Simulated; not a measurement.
# Bi2Na6, HSE06: a self-consistent calculation at fixed positions

Program: an electronic-structure code (development build), plane waves with its own PAW datasets. The cell is strained, with displaced atoms. It was generated, and needn't be a real material.

## Input

Lengths are in Å, energies in eV and positions fractional. Keys for the starting density, mixing and convergence are left out.

```yaml
crystal:
  lattice:
    - [5.31206, 0.009129, -0.0459]
    - [-2.648124, 4.630271, -0.040214]
    - [-0.081344, -0.129256, 9.63632]
  atoms:
    - { symbol: Bi, position: [0.287631, 0.655643, 0.21974] }
    - { symbol: Bi, position: [0.706492, 0.312369, 0.710468] }
    - { symbol: Na, position: [0.020443, 0.907554, 0.270725] }
    - { symbol: Na, position: [0.999188, 0.993785, 0.750688] }
    - { symbol: Na, position: [0.27492, 0.565086, 0.570168] }
    - { symbol: Na, position: [0.621487, 0.258309, 0.079097] }
    - { symbol: Na, position: [0.355676, 0.708942, 0.938605] }
    - { symbol: Na, position: [0.694011, 0.348219, 0.406857] }
kpoints:
  mp_grid: { grid: [3, 3, 1], shift: [0, 0, 0] }
magnetization:
  spin_polarized: false
scf:
  occupations: { method: gaussian, width: 0.1467 }
hamiltonian:
  pseudopotentials: { kind: paw }
  xc: hse06
basis:
  ecutwfc: 420
```

## Result

The hybrid ran on the mesh above. Its free energy and density were then corrected to a 4×4×2 mesh, by adding the change that a PBE run showed between the two meshes.

- Free energy: -33721.7839 eV per cell, -4215.2230 eV per atom (its zero depends on the PAW datasets)
- Valence electrons: 84
- k-points at the start of the run: 5
- Spin: not polarised

Electrons near each atom are the smooth valence density's integral over a sphere (radii in Å: Bi 1.40, Na 1.40). The spheres may overlap, only waves up to 11 Å⁻¹ are summed, and the values aren't ionic charges.

| Atom | Electrons |
|---|---|
| Bi 1 | 13.04 |
| Bi 2 | 12.97 |
| Na 3 | 8.48 |
| Na 4 | 8.32 |
| Na 5 | 8.27 |
| Na 6 | 8.25 |
| Na 7 | 8.31 |
| Na 8 | 8.29 |

Long-wave Fourier components of the smooth valence density, as its integral over the cell times exp(-iG·r), in electrons:

| h k l | d, Å | Re | Im |
|---|---|---|---|
| 0 0 1 | 9.633 | -1.32 | -2.00 |
| 0 0 2 | 4.816 | -18.7 | -7.87 |
| 0 1 0 | 4.634 | -10.6 | -0.02 |
| 1 0 0 | 4.614 | -4.62 | -2.16 |
| 1 -1 0 | 4.602 | -19.1 | -2.44 |
| 0 1 -1 | 4.220 | -4.54 | 3.97 |
| 1 0 -1 | 4.208 | 3.16 | -6.04 |
| 1 -1 -1 | 4.155 | -1.39 | -0.14 |
| 1 -1 1 | 4.150 | -5.04 | 5.80 |
| 0 1 1 | 4.132 | 17.7 | 8.12 |
| 1 0 1 | 4.117 | -15.7 | -2.82 |
| 0 1 -2 | 3.385 | -6.75 | -8.32 |
| 1 0 -2 | 3.380 | -14.6 | -5.36 |
| 1 -1 -2 | 3.329 | -11.7 | 1.01 |

This state isn't known to be the ground state.
